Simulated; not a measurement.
# Ni2Cr2O8, PBE +U: a self-consistent calculation at fixed positions

Program: an electronic-structure code (development build), plane waves with its own PAW datasets. The cell matches entry 1008105 of the Crystallography Open Database, at 0.995 times its volume per atom.

## Input

Lengths are in Å, energies in eV and positions fractional. Keys for the starting density, mixing and convergence are left out.

```yaml
crystal:
  lattice:
    - [2.73776314, 4.10364935, 0.0]
    - [2.73776314, -4.10364935, 0.0]
    - [0.0, 0.0, -6.11753273]
  atoms:
    - { symbol: Ni, position: [0.0, 0.0, 0.0] }
    - { symbol: Ni, position: [0.0, 0.0, 0.5] }
    - { symbol: Cr, position: [0.35, 0.65, 0.75] }
    - { symbol: Cr, position: [0.65, 0.35, 0.25] }
    - { symbol: O, position: [0.239, 0.761, 0.964] }
    - { symbol: O, position: [0.761, 0.239, 0.464] }
    - { symbol: O, position: [0.761, 0.239, 0.036] }
    - { symbol: O, position: [0.239, 0.761, 0.536] }
    - { symbol: O, position: [0.737, 0.799, 0.75] }
    - { symbol: O, position: [0.263, 0.201, 0.25] }
    - { symbol: O, position: [0.799, 0.737, 0.25] }
    - { symbol: O, position: [0.201, 0.263, 0.75] }
kpoints:
  mp_grid: { grid: [4, 4, 3], shift: [0.5, 0.5, 0.5] }
magnetization:
  spin_polarized: true
scf:
  occupations: { method: fermi_dirac, width: 0.0739 }
hamiltonian:
  pseudopotentials: { kind: paw }
  xc: pbe
  hubbard:
    projectors: all-electron-ortho-atomic
    sites:
      - { species: Cr, l: d, u_eff: 3.98 }
      - { species: Ni, l: d, u_eff: 3.68 }
basis:
  ecutwfc: 420
```

## Result

- Free energy: -22959.9651 eV per cell, -1913.3304 eV per atom (its zero depends on the PAW datasets)
- Energy extrapolated to zero smearing: -22959.9651 eV per cell
- Valence electrons: 112
- k-points at the start of the run: 24 (the crystal's symmetry wasn't imposed)
- Spin: collinear
- Total spin moment of the cell: about 0.0 μB

Electrons near each atom are the smooth valence density's integral over a sphere (radii in Å: Ni 1.38, Cr 1.40, O 0.95). The spheres may overlap, only waves up to 11 Å⁻¹ are summed, and the values aren't ionic charges. The spin moments are the program's own, from other spheres that don't overlap.

| Atom | Electrons | Spin moment, μB |
|---|---|---|
| Ni 1 | 17.95 | -1.56 |
| Ni 2 | 17.95 | 1.56 |
| Cr 3 | 16.46 | 0.00 |
| Cr 4 | 16.46 | 0.00 |
| O 5 | 5.74 | -0.02 |
| O 6 | 5.74 | 0.02 |
| O 7 | 5.74 | -0.02 |
| O 8 | 5.74 | 0.02 |
| O 9 | 5.70 | 0.00 |
| O 10 | 5.70 | 0.00 |
| O 11 | 5.70 | 0.00 |
| O 12 | 5.70 | 0.00 |

Long-wave Fourier components of the smooth valence density, as its integral over the cell times exp(-iG·r), in electrons:

| h k l | d, Å | Re | Im |
|---|---|---|---|
| 0 1 0 | 4.555 | 21.6 | 0.00 |
| 1 0 0 | 4.555 | 21.6 | 0.00 |
| 1 -1 0 | 4.104 | 22.2 | 0.00 |
| 0 1 1 | 3.653 | -20.4 | 0.00 |
| 0 1 -1 | 3.653 | 20.4 | 0.00 |
| 1 0 1 | 3.653 | 20.4 | 0.00 |
| 1 0 -1 | 3.653 | -20.4 | 0.00 |
| 1 -1 1 | 3.408 | -25.4 | 0.00 |
| 1 -1 -1 | 3.408 | 25.4 | 0.00 |
| 0 0 2 | 3.059 | 6.50 | 0.00 |
| 1 1 0 | 2.738 | 43.0 | 0.00 |
| 0 1 2 | 2.539 | 33.5 | 0.00 |
| 0 1 -2 | 2.539 | 33.5 | 0.00 |
| 1 0 2 | 2.539 | 33.5 | 0.00 |

This state isn't known to be the ground state.
